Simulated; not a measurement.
# Pb2Au4, PBEsol: a self-consistent calculation at fixed positions

Program: an electronic-structure code (development build), plane waves with its own PAW datasets. The cell is strained, with displaced atoms. It was generated, and needn't be a real material.

## Input

Lengths are in Å, energies in eV and positions fractional. Keys for the starting density, mixing and convergence are left out.

```yaml
crystal:
  lattice:
    - [-0.096403, 3.898137, 3.788625]
    - [3.867065, -0.070354, 3.762576]
    - [3.857214, 3.862236, -0.060503]
  atoms:
    - { symbol: Pb, position: [0.018938, 0.966939, 0.997709] }
    - { symbol: Pb, position: [0.206441, 0.281926, 0.281543] }
    - { symbol: Au, position: [0.630176, 0.58192, 0.576439] }
    - { symbol: Au, position: [0.104473, 0.689029, 0.611852] }
    - { symbol: Au, position: [0.648447, 0.618223, 0.128732] }
    - { symbol: Au, position: [0.626484, 0.13295, 0.654214] }
kpoints:
  mp_grid: { grid: [4, 4, 4], shift: [0.0, 0.5, 0.5] }
magnetization:
  spin_polarized: false
scf:
  occupations: { method: cold, width: 0.1083 }
  lower_state_search: "off"
hamiltonian:
  pseudopotentials: { kind: paw }
  xc: pbesol
basis:
  ecutwfc: 420
```

## Result

- Free energy: -75535.2156 eV per cell, -12589.2026 eV per atom (its zero depends on the PAW datasets)
- Energy extrapolated to zero smearing: -75535.2153 eV per cell
- Valence electrons: 104
- k-points at the start of the run: 32
- Spin: not polarised

Electrons near each atom are the smooth valence density's integral over a sphere (radii in Å: Pb 1.40, Au 1.40). The spheres may overlap, only waves up to 11 Å⁻¹ are summed, and the values aren't ionic charges.

| Atom | Electrons |
|---|---|
| Pb 1 | 12.04 |
| Pb 2 | 12.06 |
| Au 3 | 18.46 |
| Au 4 | 18.05 |
| Au 5 | 18.18 |
| Au 6 | 18.26 |

Long-wave Fourier components of the smooth valence density, as its integral over the cell times exp(-iG·r), in electrons:

| h k l | d, Å | Re | Im |
|---|---|---|---|
| 1 0 0 | 4.535 | -5.05 | 13.7 |
| 0 1 0 | 4.495 | -11.8 | 12.6 |
| 0 0 1 | 4.483 | -14.8 | 8.40 |
| 1 1 1 | 4.389 | -22.2 | 0.31 |
| 1 0 1 | 3.914 | 0.50 | -1.41 |
| 0 1 1 | 3.909 | 6.74 | 8.30 |
| 1 1 0 | 3.805 | 6.39 | 0.08 |
| 1 -1 0 | 2.804 | 13.5 | -10.5 |
| 1 0 -1 | 2.758 | 12.1 | 1.27 |
| 0 1 -1 | 2.741 | 12.2 | -6.24 |
| 1 1 2 | 2.729 | 15.7 | -13.4 |
| 2 1 1 | 2.716 | 13.9 | -9.27 |
| 1 2 1 | 2.696 | 14.4 | -11.6 |
| 1 -1 -1 | 2.382 | 8.13 | 22.6 |

This state isn't known to be the ground state.
